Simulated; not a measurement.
# Ti2Ag2Te4, PBE +U with spin-orbit coupling: a self-consistent calculation at fixed positions

Program: an electronic-structure code (development build), plane waves with its own PAW datasets. The cell is a known structure type with other elements put in, at an estimated volume. It was generated, and needn't be a real material.

## Input

Lengths are in Å, energies in eV and positions fractional. Keys for the starting density, mixing and convergence are left out.

```yaml
crystal:
  lattice:
    - [0.0, 6.335428, 0.0]
    - [6.335428, 0.0, 0.0]
    - [3.167714, 3.167714, -5.952042]
  atoms:
    - { symbol: Ti, position: [0.5, 0.5, 0.0], spin: 1, spin_axis: [0.0786, -0.49773, -0.86376] }
    - { symbol: Ti, position: [0.25, 0.75, 0.5], spin: 1, spin_axis: [0.0786, -0.49773, -0.86376] }
    - { symbol: Ag, position: [0.0, 0.0, 0.0] }
    - { symbol: Ag, position: [0.75, 0.25, 0.5] }
    - { symbol: Te, position: [0.375, 0.385, 0.75] }
    - { symbol: Te, position: [0.615, 0.125, 0.25] }
    - { symbol: Te, position: [0.875, 0.865, 0.75] }
    - { symbol: Te, position: [0.135, 0.625, 0.25] }
kpoints:
  mp_grid: { grid: [3, 3, 3], shift: [0.0, 0.0, 0.5] }
magnetization:
  noncollinear: true
  spin_orbit: true
scf:
  occupations: { method: fermi_dirac }
hamiltonian:
  pseudopotentials: { kind: paw_fr }
  xc: pbe
  hubbard:
    projectors: all-electron-ortho-atomic
    sites: [{ species: Ti, l: d, u: 2.23, j: 0.4 }]
basis:
  ecutwfc: 420
```

## Result

- Free energy: -48115.0538 eV per cell, -6014.3817 eV per atom (its zero depends on the PAW datasets)
- Energy extrapolated to zero smearing: -48115.0493 eV per cell
- Valence electrons: 126
- k-points at the start of the run: 27
- Spin: spinor wavefunctions
- Total spin moment of the cell: about (0.5, -0.5, -0.2) μB

Electrons near each atom are the smooth valence density's integral over a sphere (radii in Å: Ti 1.40, Ag 1.40, Te 1.40). The spheres may overlap, only waves up to 11 Å⁻¹ are summed, and the values aren't ionic charges. The spin moments are the program's own, under a smooth weight round each atom that overlaps its neighbours', so an atom can show some of a neighbour's spin and they needn't add up to the total.

| Atom | Electrons | Spin moment (x, y, z), μB |
|---|---|---|
| Ti 1 | 10.81 | 0.21, -0.21, -0.09 |
| Ti 2 | 10.81 | 0.21, -0.21, -0.09 |
| Ag 3 | 18.11 | 0.00, 0.00, 0.00 |
| Ag 4 | 18.11 | 0.00, 0.00, 0.00 |
| Te 5 | 14.30 | 0.00, 0.01, 0.00 |
| Te 6 | 14.30 | -0.01, 0.00, 0.00 |
| Te 7 | 14.30 | 0.00, 0.01, 0.00 |
| Te 8 | 14.30 | -0.01, 0.00, 0.00 |

Eigenvalues of the Hubbard occupation matrices (spin and orbital together):

- Ti 1 3d: 0.07 0.12 0.13 0.19 0.20 0.23 0.23 0.27 0.28 0.95
- Ti 2 3d: 0.07 0.12 0.13 0.19 0.20 0.23 0.23 0.27 0.28 0.95

Long-wave Fourier components of the smooth valence density, as its integral over the cell times exp(-iG·r), in electrons:

| h k l | d, Å | Re | Im |
|---|---|---|---|
| 0 1 0 | 5.593 | 5.47 | -5.47 |
| 0 1 1 | 5.593 | 5.47 | 5.47 |
| 1 0 0 | 5.593 | 5.47 | 5.47 |
| 1 0 1 | 5.593 | 5.47 | -5.47 |
| 1 1 0 | 3.579 | 44.5 | 43.2 |
| 1 1 2 | 3.579 | 44.5 | -43.2 |
| 1 -1 1 | 3.579 | 44.5 | 43.2 |
| 1 -1 -1 | 3.579 | 44.5 | -43.2 |
| 0 1 2 | 3.363 | 6.66 | -6.67 |
| 0 1 -1 | 3.363 | 6.66 | 6.67 |
| 1 0 2 | 3.363 | 6.67 | 6.66 |
| 1 0 -1 | 3.363 | 6.67 | -6.66 |
| 0 2 1 | 3.168 | 2.08 | 0.00 |
| 2 0 1 | 3.168 | 2.08 | 0.00 |

This state isn't known to be the ground state.
